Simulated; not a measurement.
# Se4Er2Rb2, PBEsol: a self-consistent calculation at fixed positions

Program: an electronic-structure code (development build), plane waves with its own PAW datasets. The cell is strained, with displaced atoms. It was generated, and needn't be a real material.

## Input

Lengths are in Å, energies in eV and positions fractional. Keys for the starting density, mixing and convergence are left out.

```yaml
crystal:
  lattice:
    - [6.010811, 3.503769, 0.013778]
    - [-2.113394, 3.693931, -0.104524]
    - [0.166796, -2.594645, 7.851314]
  atoms:
    - { symbol: Se, position: [0.058501, 0.278294, 0.693071] }
    - { symbol: Se, position: [0.594978, 0.848412, 0.717407] }
    - { symbol: Se, position: [0.372611, 0.157818, 0.282977] }
    - { symbol: Se, position: [0.898753, 0.649909, 0.291107] }
    - { symbol: Er, position: [0.24879, 0.71804, 0.485899] }
    - { symbol: Er, position: [0.765911, 0.211983, 0.492393] }
    - { symbol: Rb, position: [0.987255, 0.950392, 0.991161] }
    - { symbol: Rb, position: [0.487456, 0.406638, 0.985298] }
kpoints:
  mp_grid: { grid: [3, 5, 3], shift: [0.0, 0.0, 0.0] }
magnetization:
  spin_polarized: false
scf:
  occupations: { method: fermi_dirac }
  lower_state_search: "off"
hamiltonian:
  pseudopotentials: { kind: paw }
  xc: pbesol
basis:
  ecutwfc: 420
```

## Result

- Free energy: -52086.8233 eV per cell, -6510.8529 eV per atom (its zero depends on the PAW datasets)
- Energy extrapolated to zero smearing: -52086.2428 eV per cell
- Valence electrons: 126
- k-points at the start of the run: 23
- Spin: not polarised

Electrons near each atom are the smooth valence density's integral over a sphere (radii in Å: Se 1.40, Er 1.40, Rb 1.40). The spheres may overlap, only waves up to 11 Å⁻¹ are summed, and the values aren't ionic charges.

| Atom | Electrons |
|---|---|
| Se 1 | 15.19 |
| Se 2 | 15.05 |
| Se 3 | 15.07 |
| Se 4 | 15.11 |
| Er 5 | 19.97 |
| Er 6 | 20.08 |
| Rb 7 | 7.51 |
| Rb 8 | 7.52 |

Long-wave Fourier components of the smooth valence density, as its integral over the cell times exp(-iG·r), in electrons:

| h k l | d, Å | Re | Im |
|---|---|---|---|
| 0 0 1 | 7.794 | -40.3 | -2.06 |
| 1 0 0 | 6.886 | 5.29 | 1.10 |
| 1 0 -1 | 5.571 | 0.49 | 0.97 |
| 1 0 1 | 4.829 | -10.4 | -0.64 |
| 0 1 -1 | 4.155 | -2.22 | -5.25 |
| 0 1 0 | 4.051 | 5.97 | -3.81 |
| 0 0 2 | 3.897 | 0.05 | 4.14 |
| 1 0 -2 | 3.621 | 0.57 | 1.06 |
| 1 1 -1 | 3.620 | -32.7 | -1.65 |
| 1 -1 0 | 3.548 | -16.6 | 4.86 |
| 1 -1 1 | 3.498 | -6.72 | -11.0 |
| 2 0 0 | 3.443 | -4.98 | 8.71 |
| 1 1 0 | 3.437 | -0.95 | 1.85 |
| 0 1 -2 | 3.374 | 2.13 | 2.11 |

This state isn't known to be the ground state.
